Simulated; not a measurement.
# Te7O14Tb14, PBE: a self-consistent calculation at fixed positions

Program: an electronic-structure code (development build), plane waves with its own PAW datasets. The cell is a slab in vacuum. It was generated, and needn't be a real material.

## Input

Lengths are in Å, energies in eV and positions fractional. Keys for the starting density, mixing and convergence are left out.

```yaml
crystal:
  lattice:
    - [3.882466, 0.0, 0.0]
    - [1.907397, 8.678539, 0.0]
    - [0.0, 0.0, 35.57109627]
  atoms:
    - { symbol: Te, position: [0.075774, 0.850899, 0.25389099] }
    - { symbol: Te, position: [0.183232, 0.533956, 0.33701183] }
    - { symbol: Te, position: [0.339147, 0.22748, 0.41641521] }
    - { symbol: Te, position: [0.504778, 0.928817, 0.49778374] }
    - { symbol: Te, position: [0.684789, 0.593016, 0.57983116] }
    - { symbol: Te, position: [0.722321, 0.308586, 0.6608859] }
    - { symbol: Te, position: [0.923987, 0.973688, 0.74091685] }
    - { symbol: O, position: [0.316135, 0.421246, 0.23895806] }
    - { symbol: O, position: [0.465279, 0.102135, 0.31392303] }
    - { symbol: O, position: [0.564324, 0.810376, 0.39646594] }
    - { symbol: O, position: [0.706025, 0.488613, 0.47998301] }
    - { symbol: O, position: [0.87835, 0.192438, 0.5600148] }
    - { symbol: O, position: [0.992371, 0.882009, 0.63877127] }
    - { symbol: O, position: [0.114084, 0.571363, 0.71957028] }
    - { symbol: O, position: [0.843893, 0.283615, 0.2784099] }
    - { symbol: O, position: [0.017165, 0.970571, 0.35782001] }
    - { symbol: O, position: [0.114383, 0.643178, 0.44038395] }
    - { symbol: O, position: [0.3255, 0.347741, 0.52057137] }
    - { symbol: O, position: [0.444107, 0.027298, 0.60121727] }
    - { symbol: O, position: [0.586449, 0.710547, 0.67899621] }
    - { symbol: O, position: [0.760178, 0.416575, 0.76104195] }
    - { symbol: Tb, position: [0.440376, 0.17478, 0.25328445] }
    - { symbol: Tb, position: [0.567028, 0.874043, 0.34045084] }
    - { symbol: Tb, position: [0.716402, 0.557072, 0.41362228] }
    - { symbol: Tb, position: [0.825547, 0.240206, 0.49831457] }
    - { symbol: Tb, position: [0.977753, 0.945013, 0.57879979] }
    - { symbol: Tb, position: [0.165566, 0.625134, 0.65586704] }
    - { symbol: Tb, position: [0.282423, 0.311378, 0.73856305] }
    - { symbol: Tb, position: [0.736741, 0.521494, 0.2574974] }
    - { symbol: Tb, position: [0.878117, 0.215833, 0.33752667] }
    - { symbol: Tb, position: [0.032499, 0.887143, 0.42202463] }
    - { symbol: Tb, position: [0.144545, 0.604363, 0.50124883] }
    - { symbol: Tb, position: [0.318459, 0.281463, 0.5817147] }
    - { symbol: Tb, position: [0.459786, 0.971372, 0.66330785] }
    - { symbol: Tb, position: [0.606192, 0.652098, 0.73863035] }
kpoints:
  mp_grid: { grid: [5, 2, 1], shift: [0.5, 0.5, 0.0] }
magnetization:
  spin_polarized: false
scf:
  occupations: { method: fermi_dirac }
  lower_state_search: "off"
hamiltonian:
  pseudopotentials: { kind: paw }
  xc: pbe
efield:
  axis: 3
  dipole_correction: true
  amplitude: 0.081
basis:
  ecutwfc: 420
```

## Result

- Free energy: -196000.6296 eV per cell, -5600.0180 eV per atom (its zero depends on the PAW datasets)
- Energy extrapolated to zero smearing: -195995.3846 eV per cell
- Valence electrons: 462
- k-points at the start of the run: 5
- Spin: not polarised

Electrons near each atom are the smooth valence density's integral over a sphere (radii in Å: Te 1.40, O 0.95, Tb 1.40). The spheres may overlap, only waves up to 11 Å⁻¹ are summed, and the values aren't ionic charges.

| Atom | Electrons |
|---|---|
| Te 1 | 14.07 |
| Te 2 | 14.16 |
| Te 3 | 14.12 |
| Te 4 | 14.18 |
| Te 5 | 14.16 |
| Te 6 | 14.18 |
| Te 7 | 14.10 |
| O 8 | 5.67 |
| O 9 | 5.70 |
| O 10 | 5.77 |
| O 11 | 5.65 |
| O 12 | 5.73 |
| O 13 | 5.71 |
| O 14 | 5.72 |
| O 15 | 5.72 |
| O 16 | 5.71 |
| O 17 | 5.74 |
| O 18 | 5.69 |
| O 19 | 5.72 |
| O 20 | 5.73 |
| O 21 | 5.63 |
| Tb 22 | 16.99 |
| Tb 23 | 17.15 |
| Tb 24 | 16.97 |
| Tb 25 | 17.00 |
| Tb 26 | 17.04 |
| Tb 27 | 17.00 |
| Tb 28 | 16.85 |
| Tb 29 | 16.97 |
| Tb 30 | 16.98 |
| Tb 31 | 16.99 |
| Tb 32 | 16.93 |
| Tb 33 | 17.01 |
| Tb 34 | 16.95 |
| Tb 35 | 17.15 |

Long-wave Fourier components of the smooth valence density, as its integral over the cell times exp(-iG·r), in electrons:

| h k l | d, Å | Re | Im |
|---|---|---|---|
| 0 0 1 | 35.571 | -256 | -1.66 |
| 0 0 2 | 17.785 | -52.8 | -3.46 |
| 0 0 3 | 11.857 | 76.1 | 3.02 |
| 0 0 4 | 8.893 | 49.1 | 4.46 |
| 0 1 0 | 8.678 | -7.63 | -4.49 |
| 0 1 1 | 8.431 | -15.0 | -9.74 |
| 0 1 -1 | 8.431 | 9.03 | 5.81 |
| 0 1 2 | 7.800 | 4.09 | 4.57 |
| 0 1 -2 | 7.800 | 10.3 | 3.49 |
| 0 0 5 | 7.114 | -29.6 | -1.46 |
| 0 1 3 | 7.003 | 48.4 | 25.5 |
| 0 1 -3 | 7.003 | -12.7 | -1.33 |
| 0 1 4 | 6.211 | -71.8 | -39.3 |
| 0 1 -4 | 6.211 | 1.14 | -6.12 |

This state isn't known to be the ground state.
